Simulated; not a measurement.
# Gd3NTe, a composed functional: a self-consistent calculation at fixed positions

Program: an electronic-structure code (development build), plane waves with its own PAW datasets. The cell is a known structure type with other elements put in, at an estimated volume. It was generated, and needn't be a real material.

## Input

Lengths are in Å, energies in eV and positions fractional. Keys for the starting density, mixing and convergence are left out.

```yaml
crystal:
  lattice:
    - [4.952336, 0.0, 0.0]
    - [0.0, 4.952336, 0.0]
    - [0.0, 0.0, 4.952336]
  atoms:
    - { symbol: Gd, position: [0.5, 0.5, 0.0] }
    - { symbol: Gd, position: [0.0, 0.5, 0.5] }
    - { symbol: Gd, position: [0.5, 0.0, 0.5] }
    - { symbol: "N", position: [0.5, 0.5, 0.5] }
    - { symbol: Te, position: [0.0, 0.0, 0.0] }
kpoints:
  mp_grid: { grid: [2, 2, 2], shift: [0, 0, 0] }
magnetization:
  spin_polarized: false
scf:
  occupations: { method: fermi_dirac }
hamiltonian:
  pseudopotentials: { kind: paw }
  xc: { preset: r2scan0, exx: 0.167 }
basis:
  ecutwfc: 500
```

## Result

The hybrid ran on the mesh above. Its free energy and density were then corrected to a 4×4×4 mesh, by adding the change that an r2SCAN run showed between the two meshes.

- Free energy: -35392.2687 eV per cell, -7078.4537 eV per atom (its zero depends on the PAW datasets)
- Valence electrons: 75
- Spin: not polarised

Electrons near each atom are the smooth valence density's integral over a sphere (radii in Å: Gd 1.40, N 1.02, Te 1.40). The spheres may overlap, only waves up to 11 Å⁻¹ are summed, and the values aren't ionic charges.

| Atom | Electrons |
|---|---|
| Gd 1 | 16.01 |
| Gd 2 | 16.01 |
| Gd 3 | 16.01 |
| N 4 | 4.85 |
| Te 5 | 14.14 |

Long-wave Fourier components of the smooth valence density, as its integral over the cell times exp(-iG·r), in electrons:

| h k l | d, Å | Re | Im |
|---|---|---|---|
| 0 0 1 | 4.952 | -6.11 | 0.00 |
| 0 1 0 | 4.952 | -6.11 | 0.00 |
| 1 0 0 | 4.952 | -6.11 | 0.00 |
| 0 1 1 | 3.502 | 2.76 | 0.00 |
| 0 1 -1 | 3.502 | 2.74 | 0.00 |
| 1 0 1 | 3.502 | 2.74 | 0.00 |
| 1 0 -1 | 3.502 | 2.76 | 0.00 |
| 1 1 0 | 3.502 | 2.74 | 0.00 |
| 1 -1 0 | 3.502 | 2.76 | 0.00 |
| 1 1 1 | 2.859 | 36.3 | 0.00 |
| 1 1 -1 | 2.859 | 36.3 | 0.00 |
| 1 -1 1 | 2.859 | 36.3 | 0.00 |
| 1 -1 -1 | 2.859 | 36.2 | 0.00 |
| 0 0 2 | 2.476 | 37.3 | 0.00 |

This state isn't known to be the ground state.
